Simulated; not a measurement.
# Co2O6BaPr, PBE: a self-consistent calculation at fixed positions

Program: an electronic-structure code (development build), plane waves with its own PAW datasets. The cell matches entry 1532088 of the Crystallography Open Database, at 0.993 times its volume per atom.

## Input

Lengths are in Å, energies in eV and positions fractional. Keys for the starting density, mixing and convergence are left out.

```yaml
crystal:
  lattice:
    - [3.8980881, 0.0, 0.0]
    - [0.0, 3.8980881, 0.0]
    - [0.0, 0.0, 7.6118524]
  atoms:
    - { symbol: Co, position: [0.5, 0.5, 0.25], spin: 3.0 }
    - { symbol: Co, position: [0.5, 0.5, 0.75], spin: 3.0 }
    - { symbol: O, position: [0.5, 0.0, 0.2217], spin: 0.0 }
    - { symbol: O, position: [0.0, 0.5, 0.2217], spin: 0.0 }
    - { symbol: O, position: [0.5, 0.0, 0.7783], spin: 0.0 }
    - { symbol: O, position: [0.0, 0.5, 0.7783], spin: 0.0 }
    - { symbol: Ba, position: [0.0, 0.0, 0.0], spin: 0.0 }
    - { symbol: Pr, position: [0.0, 0.0, 0.5], spin: -2.0 }
    - { symbol: O, position: [0.5, 0.5, 0.0], spin: 0.0 }
    - { symbol: O, position: [0.5, 0.5, 0.5], spin: 0.0 }
kpoints:
  mp_grid: { grid: [5, 5, 3], shift: [0.5, 0.5, 0.0] }
magnetization:
  spin_polarized: true
scf:
  occupations: { method: fermi_dirac }
hamiltonian:
  pseudopotentials: { kind: paw }
  xc: pbe
basis:
  ecutwfc: 420
```

## Result

- Free energy: -26543.0588 eV per cell, -2654.3059 eV per atom (its zero depends on the PAW datasets)
- Energy extrapolated to zero smearing: -26542.8573 eV per cell
- Valence electrons: 93
- k-points at the start of the run: 38 (the crystal's symmetry wasn't imposed)
- Spin: collinear
- Total spin moment of the cell: about 2.4 μB

Electrons near each atom are the smooth valence density's integral over a sphere (radii in Å: Co 1.39, O 0.95, Ba 1.40, Pr 1.40). The spheres may overlap, only waves up to 11 Å⁻¹ are summed, and the values aren't ionic charges. The spin moments are the program's own, from other spheres that don't overlap.

| Atom | Electrons | Spin moment, μB |
|---|---|---|
| Co 1 | 17.56 | 1.64 |
| Co 2 | 17.56 | 1.64 |
| O 3 | 5.64 | 0.12 |
| O 4 | 5.64 | 0.12 |
| O 5 | 5.64 | 0.12 |
| O 6 | 5.64 | 0.12 |
| Ba 7 | 7.58 | 0.04 |
| Pr 8 | 10.22 | -2.03 |
| O 9 | 5.63 | 0.25 |
| O 10 | 5.67 | 0.11 |

Long-wave Fourier components of the smooth valence density, as its integral over the cell times exp(-iG·r), in electrons:

| h k l | d, Å | Re | Im |
|---|---|---|---|
| 0 0 1 | 7.612 | 1.43 | 0.00 |
| 0 1 0 | 3.898 | -25.0 | 0.00 |
| 1 0 0 | 3.898 | -25.0 | 0.00 |
| 0 0 2 | 3.806 | -23.9 | 0.00 |
| 0 1 1 | 3.470 | -2.18 | 0.00 |
| 0 1 -1 | 3.470 | -2.18 | 0.00 |
| 1 0 1 | 3.470 | -2.18 | 0.00 |
| 1 0 -1 | 3.470 | -2.18 | 0.00 |
| 1 1 0 | 2.756 | 23.1 | 0.00 |
| 1 -1 0 | 2.756 | 23.1 | 0.00 |
| 0 1 2 | 2.723 | 22.9 | 0.00 |
| 0 1 -2 | 2.723 | 22.9 | 0.00 |
| 1 0 2 | 2.723 | 22.9 | 0.00 |
| 1 0 -2 | 2.723 | 22.9 | 0.00 |

This state isn't known to be the ground state. An open f shell has many self-consistent states, and a run often ends in a higher one.
